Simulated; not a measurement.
# TbHg, a composed functional: a self-consistent calculation at fixed positions

Program: an electronic-structure code (development build), plane waves with its own PAW datasets. The cell matches entry 1523866 of the Crystallography Open Database, at 1.012 times its volume per atom.

## Input

Lengths are in Å, energies in eV and positions fractional. Keys for the starting density, mixing and convergence are left out.

```yaml
crystal:
  lattice:
    - [3.704331, 0.0, 0.0]
    - [0.0, 3.704331, 0.0]
    - [0.0, 0.0, 3.704331]
  atoms:
    - { symbol: Tb, position: [0.5, 0.5, 0.5] }
    - { symbol: Hg, position: [0.0, 0.0, 0.0] }
kpoints:
  mp_grid: { grid: [3, 3, 3], shift: [0, 0, 0] }
magnetization:
  spin_polarized: false
scf:
  occupations: { method: cold, width: 0.1305 }
hamiltonian:
  pseudopotentials: { kind: paw }
  xc:
    exchange: pbe
    correlation: pbe
    exx: { coeff: 0.236, omega: 0.337 }
basis:
  ecutwfc: 420
```

## Result

The hybrid ran on the mesh above. Its free energy and density were then corrected to a 5×5×5 mesh, by adding the change that a PBE run showed between the two meshes.

- Free energy: -23756.1685 eV per cell, -11878.0842 eV per atom (its zero depends on the PAW datasets)
- Valence electrons: 39
- Spin: not polarised

Electrons near each atom are the smooth valence density's integral over a sphere (radii in Å: Tb 1.40, Hg 1.40). The spheres may overlap, only waves up to 11 Å⁻¹ are summed, and the values aren't ionic charges.

| Atom | Electrons |
|---|---|
| Tb 1 | 16.69 |
| Hg 2 | 18.73 |

Long-wave Fourier components of the smooth valence density, as its integral over the cell times exp(-iG·r), in electrons:

| h k l | d, Å | Re | Im |
|---|---|---|---|
| 0 0 1 | 3.704 | 1.34 | 0.00 |
| 0 1 0 | 3.704 | 1.34 | 0.00 |
| 1 0 0 | 3.704 | 1.34 | 0.00 |
| 0 1 1 | 2.619 | 21.3 | 0.00 |
| 0 1 -1 | 2.619 | 21.3 | 0.00 |
| 1 0 1 | 2.619 | 21.3 | 0.00 |
| 1 0 -1 | 2.619 | 21.3 | 0.00 |
| 1 1 0 | 2.619 | 21.3 | 0.00 |
| 1 -1 0 | 2.619 | 21.3 | 0.00 |
| 1 1 1 | 2.139 | 0.04 | 0.00 |
| 1 1 -1 | 2.139 | 0.04 | 0.00 |
| 1 -1 1 | 2.139 | 0.04 | 0.00 |
| 1 -1 -1 | 2.139 | 0.04 | 0.00 |
| 0 0 2 | 1.852 | 13.6 | 0.00 |

A later search on this cell and these settings reached a lower state, so the state above isn't the ground state.
